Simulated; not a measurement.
# Cd2H4O4, PBE: a self-consistent calculation at fixed positions

Program: an electronic-structure code (development build), plane waves with its own PAW datasets. The cell is a slab in vacuum. It was generated, and needn't be a real material.

## Input

Lengths are in Å, energies in eV and positions fractional. Keys for the starting density, mixing and convergence are left out.

```yaml
crystal:
  lattice:
    - [3.441692, 0.0, 0.0]
    - [-0.262082, 5.765978, 0.0]
    - [0.0, 0.0, 20.62694545]
  atoms:
    - { symbol: Cd, position: [0.090531, 0.098165, 0.48964613] }
    - { symbol: Cd, position: [0.589735, 0.604194, 0.58791766] }
    - { symbol: H, position: [0.590716, 0.115305, 0.58109493] }
    - { symbol: H, position: [0.101202, 0.615033, 0.49338584] }
    - { symbol: H, position: [0.907192, 0.578767, 0.41494362] }
    - { symbol: O, position: [0.581177, 0.203316, 0.41392162] }
    - { symbol: O, position: [0.575683, 0.974471, 0.55241502] }
    - { symbol: O, position: [0.096031, 0.465473, 0.52172678] }
    - { symbol: H, position: [0.315983, 0.752098, 0.41352488] }
    - { symbol: O, position: [0.023962, 0.772381, 0.41208234] }
kpoints:
  mp_grid: { grid: [5, 3, 1], shift: [0.0, 0.5, 0.0] }
magnetization:
  spin_polarized: false
scf:
  occupations: { method: fermi_dirac }
  lower_state_search: "off"
hamiltonian:
  pseudopotentials: { kind: paw }
  xc: pbe
efield:
  axis: 3
  dipole_correction: true
basis:
  ecutwfc: 420
```

## Result

- Free energy: -18837.2656 eV per cell, -1883.7266 eV per atom (its zero depends on the PAW datasets)
- Energy extrapolated to zero smearing: -18837.1711 eV per cell
- Valence electrons: 68
- k-points at the start of the run: 8
- Spin: not polarised

Electrons near each atom are the smooth valence density's integral over a sphere (radii in Å: Cd 1.40, H 0.66, O 0.95). The spheres may overlap, only waves up to 11 Å⁻¹ are summed, and the values aren't ionic charges.

| Atom | Electrons |
|---|---|
| Cd 1 | 18.68 |
| Cd 2 | 18.61 |
| H 3 | 0.97 |
| H 4 | 0.89 |
| H 5 | 0.65 |
| O 6 | 5.31 |
| O 7 | 5.77 |
| O 8 | 5.73 |
| H 9 | 0.93 |
| O 10 | 5.76 |

Long-wave Fourier components of the smooth valence density, as its integral over the cell times exp(-iG·r), in electrons:

| h k l | d, Å | Re | Im |
|---|---|---|---|
| 0 0 1 | 20.627 | -61.8 | 4.97 |
| 0 0 2 | 10.313 | 45.5 | -8.39 |
| 0 0 3 | 6.876 | -24.6 | 9.36 |
| 0 1 0 | 5.766 | 2.22 | 1.44 |
| 0 1 1 | 5.553 | -9.11 | -7.48 |
| 0 1 -1 | 5.553 | 1.81 | 8.11 |
| 0 0 4 | 5.157 | 5.62 | -7.96 |
| 0 1 2 | 5.033 | 16.6 | 8.15 |
| 0 1 -2 | 5.033 | -1.94 | -17.9 |
| 0 1 3 | 4.418 | -22.0 | -3.73 |
| 0 1 -3 | 4.418 | -1.23 | 24.8 |
| 0 0 5 | 4.125 | 6.59 | 4.91 |
| 0 1 4 | 3.844 | 23.6 | -3.62 |
| 0 1 -4 | 3.844 | 5.92 | -26.7 |

This state isn't known to be the ground state.
